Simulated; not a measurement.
# F6CdTe, r2SCAN0: a self-consistent calculation at fixed positions

Program: an electronic-structure code (development build), plane waves with its own PAW datasets. The cell is a known structure type with other elements put in, then strained and with its atoms displaced. It was generated, and needn't be a real material.

## Input

Lengths are in Å, energies in eV and positions fractional. Keys for the starting density, mixing and convergence are left out.

```yaml
crystal:
  lattice:
    - [5.448546, -0.088077, 0.005258]
    - [-2.80055, 4.651334, 0.051971]
    - [-2.744734, 1.639334, 5.075283]
  atoms:
    - { symbol: F, position: [0.2691, 0.094033, 0.726703] }
    - { symbol: F, position: [0.942407, 0.450328, 0.74085] }
    - { symbol: F, position: [0.617042, 0.791006, 0.729764] }
    - { symbol: F, position: [0.736097, 0.897641, 0.262904] }
    - { symbol: F, position: [0.071101, 0.548802, 0.284442] }
    - { symbol: F, position: [0.417049, 0.283644, 0.265168] }
    - { symbol: Cd, position: [0.512521, 0.525453, 0.492639] }
    - { symbol: Te, position: [0.991595, 0.966249, 0.009142] }
kpoints:
  mp_grid: { grid: [3, 3, 2], shift: [0, 0, 0] }
magnetization:
  spin_polarized: false
scf:
  occupations: { method: fermi_dirac }
hamiltonian:
  pseudopotentials: { kind: paw }
  xc: r2scan0
basis:
  ecutwfc: 500
```

## Result

The hybrid ran on the mesh above. Its free energy and density were then corrected to a 4×4×4 mesh, by adding the change that an r2SCAN run showed between the two meshes.

- Free energy: -20115.6774 eV per cell, -2514.4597 eV per atom (its zero depends on the PAW datasets)
- Valence electrons: 78
- k-points at the start of the run: 10
- Spin: not polarised

Electrons near each atom are the smooth valence density's integral over a sphere (radii in Å: F 0.96, Cd 1.40, Te 1.40). The spheres may overlap, only waves up to 11 Å⁻¹ are summed, and the values aren't ionic charges.

| Atom | Electrons |
|---|---|
| F 1 | 6.69 |
| F 2 | 6.67 |
| F 3 | 6.73 |
| F 4 | 6.76 |
| F 5 | 6.70 |
| F 6 | 6.73 |
| Cd 7 | 19.00 |
| Te 8 | 13.35 |

Long-wave Fourier components of the smooth valence density, as its integral over the cell times exp(-iG·r), in electrons:

| h k l | d, Å | Re | Im |
|---|---|---|---|
| 0 0 1 | 5.059 | -9.35 | -1.41 |
| 1 -1 -1 | 4.552 | -6.36 | 0.35 |
| 1 0 0 | 4.439 | -4.43 | 2.41 |
| 0 1 0 | 4.378 | -6.19 | 4.97 |
| 1 -1 0 | 4.012 | 27.0 | 0.64 |
| 0 1 1 | 3.978 | 25.4 | 2.49 |
| 1 0 -1 | 3.923 | 25.5 | -1.17 |
| 1 -1 -2 | 2.981 | 22.0 | 0.30 |
| 1 0 1 | 2.953 | 22.2 | 0.88 |
| 0 1 -1 | 2.895 | 22.7 | -3.10 |
| 2 -1 -1 | 2.723 | 12.0 | -0.70 |
| 1 -2 -1 | 2.712 | 5.08 | -1.93 |
| 1 1 0 | 2.638 | -0.31 | 1.55 |
| 0 1 2 | 2.562 | -3.14 | -0.94 |

This state isn't known to be the ground state.
